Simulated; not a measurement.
# O4Er2, a composed functional: a self-consistent calculation at fixed positions

Program: an electronic-structure code (development build), plane waves with its own PAW datasets. The system is an isolated atom, molecule or cluster in a periodic box.

## Input

Lengths are in Å, energies in eV and positions fractional. Keys for the starting density, mixing and convergence are left out.

```yaml
crystal:
  lattice:
    - [13.021088, 0.0, 0.0]
    - [0.0, 13.418471, 0.0]
    - [0.0, 0.0, 12.458663]
  atoms:
    - { symbol: O, position: [0.494812611, 0.512182496, 0.478646097] }
    - { symbol: Er, position: [0.492840942, 0.345432696, 0.504505289], spin: 3 }
    - { symbol: Er, position: [0.35597474, 0.588563188, 0.553602958], spin: 3 }
    - { symbol: O, position: [0.359198437, 0.620300196, 0.372044604] }
    - { symbol: O, position: [0.64402526, 0.411489903, 0.588444245] }
    - { symbol: O, position: [0.497346582, 0.654567304, 0.627955396] }
kpoints:
  mp_grid: { grid: [1, 1, 1], shift: [0.0, 0.0, 0.0] }
magnetization:
  spin_polarized: true
scf:
  occupations: { method: fermi_dirac, width: 0.0163 }
hamiltonian:
  pseudopotentials: { kind: paw }
  xc: { exchange: { rpbe: 0.69, slater: 0.31 }, correlation: pbesol }
basis:
  ecutwfc: 420
```

## Result

- Free energy: -26273.8050 eV per cell, -4378.9675 eV per atom (its zero depends on the PAW datasets)
- Energy extrapolated to zero smearing: -26273.7902 eV per cell
- Valence electrons: 68
- k-points at the start of the run: 1
- Spin: collinear
- Total spin moment of the cell: about -1.5 μB

Electrons near each atom are the smooth valence density's integral over a sphere (radii in Å: O 0.95, Er 1.40). The spheres may overlap, only waves up to 11 Å⁻¹ are summed, and the values aren't ionic charges. The spin moments are the program's own, from other spheres that don't overlap.

| Atom | Electrons | Spin moment, μB |
|---|---|---|
| O 1 | 5.42 | -0.17 |
| Er 2 | 19.92 | 2.30 |
| Er 3 | 19.97 | -2.55 |
| O 4 | 5.29 | -0.89 |
| O 5 | 5.26 | 0.85 |
| O 6 | 5.30 | -0.86 |

Long-wave Fourier components of the smooth valence density, as its integral over the cell times exp(-iG·r), in electrons:

| h k l | d, Å | Re | Im |
|---|---|---|---|
| 0 1 0 | 13.418 | -49.1 | 0.61 |
| 1 0 0 | 13.021 | -53.9 | -17.3 |
| 0 0 1 | 12.459 | -60.3 | 9.80 |
| 1 1 0 | 9.345 | 51.3 | 17.2 |
| 1 -1 0 | 9.345 | 24.2 | 9.88 |
| 0 1 1 | 9.130 | 41.8 | -4.72 |
| 0 1 -1 | 9.130 | 45.4 | 9.53 |
| 1 0 1 | 9.002 | 47.2 | 7.70 |
| 1 0 -1 | 9.002 | 49.0 | 22.7 |
| 1 1 1 | 7.476 | -42.7 | -11.3 |
| 1 1 -1 | 7.476 | -47.8 | -24.9 |
| 1 -1 1 | 7.476 | -24.4 | -2.69 |
| 1 -1 -1 | 7.476 | -20.6 | -9.36 |
| 0 2 0 | 6.709 | 8.45 | -6.26 |

This state isn't known to be the ground state.
